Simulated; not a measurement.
# Ni4Y2, PBEsol: a self-consistent calculation at fixed positions

Program: an electronic-structure code (development build), plane waves with its own PAW datasets. The cell is a known structure type with other elements put in, then strained and with its atoms displaced. It was generated, and needn't be a real material.

## Input

Lengths are in Å, energies in eV and positions fractional. Keys for the starting density, mixing and convergence are left out.

```yaml
crystal:
  lattice:
    - [-2.163943, 3.233592, 3.632329]
    - [4.389021, -0.026726, 0.061281]
    - [2.121193, 3.210754, -3.635997]
  atoms:
    - { symbol: Ni, position: [0.202247, 0.172065, 0.916798] }
    - { symbol: Ni, position: [0.596728, 0.214871, 0.263494] }
    - { symbol: Ni, position: [0.748605, 0.842736, 0.080871] }
    - { symbol: Ni, position: [0.438206, 0.830347, 0.719099] }
    - { symbol: "Y", position: [0.778106, 0.548291, 0.739904] }
    - { symbol: "Y", position: [0.194263, 0.451693, 0.259434] }
kpoints:
  mp_grid: { grid: [4, 5, 4], shift: [0.0, 0.0, 0.0] }
magnetization:
  spin_polarized: false
scf:
  occupations: { method: fermi_dirac }
  lower_state_search: "off"
hamiltonian:
  pseudopotentials: { kind: paw }
  xc: pbesol
basis:
  ecutwfc: 420
```

## Result

- Free energy: -30810.7706 eV per cell, -5135.1284 eV per atom (its zero depends on the PAW datasets)
- Energy extrapolated to zero smearing: -30810.6614 eV per cell
- Valence electrons: 94
- k-points at the start of the run: 42
- Spin: not polarised

Electrons near each atom are the smooth valence density's integral over a sphere (radii in Å: Ni 1.38, Y 1.40). The spheres may overlap, only waves up to 11 Å⁻¹ are summed, and the values aren't ionic charges.

| Atom | Electrons |
|---|---|
| Ni 1 | 17.66 |
| Ni 2 | 17.69 |
| Ni 3 | 17.84 |
| Ni 4 | 17.76 |
| Y 5 | 9.05 |
| Y 6 | 8.99 |

Long-wave Fourier components of the smooth valence density, as its integral over the cell times exp(-iG·r), in electrons:

| h k l | d, Å | Re | Im |
|---|---|---|---|
| 0 0 1 | 4.841 | 22.5 | -0.04 |
| 1 0 0 | 4.837 | -19.3 | 4.18 |
| 0 1 0 | 3.812 | 13.1 | -2.24 |
| 1 -1 -1 | 3.718 | 27.5 | 1.93 |
| 1 0 -1 | 3.664 | -8.61 | 1.17 |
| 1 -1 0 | 3.648 | 4.92 | 4.80 |
| 0 1 1 | 3.605 | -6.12 | 1.47 |
| 1 0 1 | 3.222 | 22.7 | 0.85 |
| 0 1 -1 | 2.617 | 25.4 | -4.39 |
| 1 1 0 | 2.599 | -20.8 | -3.39 |
| 2 -1 -1 | 2.555 | -26.9 | -5.12 |
| 1 -1 -2 | 2.541 | 17.9 | -0.31 |
| 1 -1 1 | 2.475 | 18.6 | 4.59 |
| 2 -1 0 | 2.448 | 25.8 | -2.55 |

This state isn't known to be the ground state.
